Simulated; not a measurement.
# K2Zn2Sb2, PBE with spin-orbit coupling: a self-consistent calculation at fixed positions

Program: an electronic-structure code (development build), plane waves with its own PAW datasets. The cell matches entry 7221375 of the Crystallography Open Database, at 0.984 times its volume per atom.

## Input

Lengths are in Å, energies in eV and positions fractional. Keys for the starting density, mixing and convergence are left out.

```yaml
crystal:
  lattice:
    - [4.515924, 0.0, 0.0]
    - [-2.257962, 3.91091, 0.0]
    - [0.0, 0.0, 10.444318]
  atoms:
    - { symbol: K, position: [0.0, 0.0, 0.0] }
    - { symbol: K, position: [0.0, 0.0, 0.5] }
    - { symbol: Zn, position: [0.3333, 0.6667, 0.75] }
    - { symbol: Zn, position: [0.6666, 0.3333, 0.25] }
    - { symbol: Sb, position: [0.3333, 0.6667, 0.25] }
    - { symbol: Sb, position: [0.6666, 0.3333, 0.75] }
kpoints:
  mp_grid: { grid: [5, 5, 2], shift: [0.0, 0.0, 0.5] }
magnetization:
  noncollinear: true
  spin_orbit: true
scf:
  occupations: { method: fermi_dirac, width: 0.0119 }
hamiltonian:
  pseudopotentials: { kind: paw_fr }
  xc: pbe
basis:
  ecutwfc: 420
```

## Result

- Free energy: -22689.9697 eV per cell, -3781.6616 eV per atom (its zero depends on the PAW datasets)
- Energy extrapolated to zero smearing: -22689.9697 eV per cell
- Valence electrons: 72
- k-points at the start of the run: 9
- Spin: spinor wavefunctions, with every site's spin moment under 0.01 μB

Electrons near each atom are the smooth valence density's integral over a sphere (radii in Å: K 1.40, Zn 1.40, Sb 1.40). The spheres may overlap, only waves up to 11 Å⁻¹ are summed, and the values aren't ionic charges.

| Atom | Electrons |
|---|---|
| K 1 | 7.84 |
| K 2 | 7.84 |
| Zn 3 | 11.23 |
| Zn 4 | 11.23 |
| Sb 5 | 13.24 |
| Sb 6 | 13.24 |

Long-wave Fourier components of the smooth valence density, as its integral over the cell times exp(-iG·r), in electrons:

| h k l | d, Å | Re | Im |
|---|---|---|---|
| 0 0 2 | 5.222 | -31.5 | 0.00 |
| 0 1 0 | 3.911 | -8.06 | 0.00 |
| 1 0 0 | 3.911 | -8.08 | -0.01 |
| 1 -1 0 | 3.911 | -8.08 | -0.01 |
| 0 1 1 | 3.663 | 1.93 | 0.00 |
| 0 1 -1 | 3.663 | -1.93 | 0.00 |
| 1 0 1 | 3.663 | -1.93 | 0.00 |
| 1 0 -1 | 3.663 | 1.93 | 0.00 |
| 1 -1 1 | 3.663 | 1.93 | 0.00 |
| 1 -1 -1 | 3.663 | -1.93 | 0.00 |
| 0 1 2 | 3.130 | 28.3 | 0.00 |
| 0 1 -2 | 3.130 | 28.3 | 0.00 |
| 1 0 2 | 3.130 | 28.3 | 0.01 |
| 1 0 -2 | 3.130 | 28.3 | 0.01 |

This state isn't known to be the ground state.
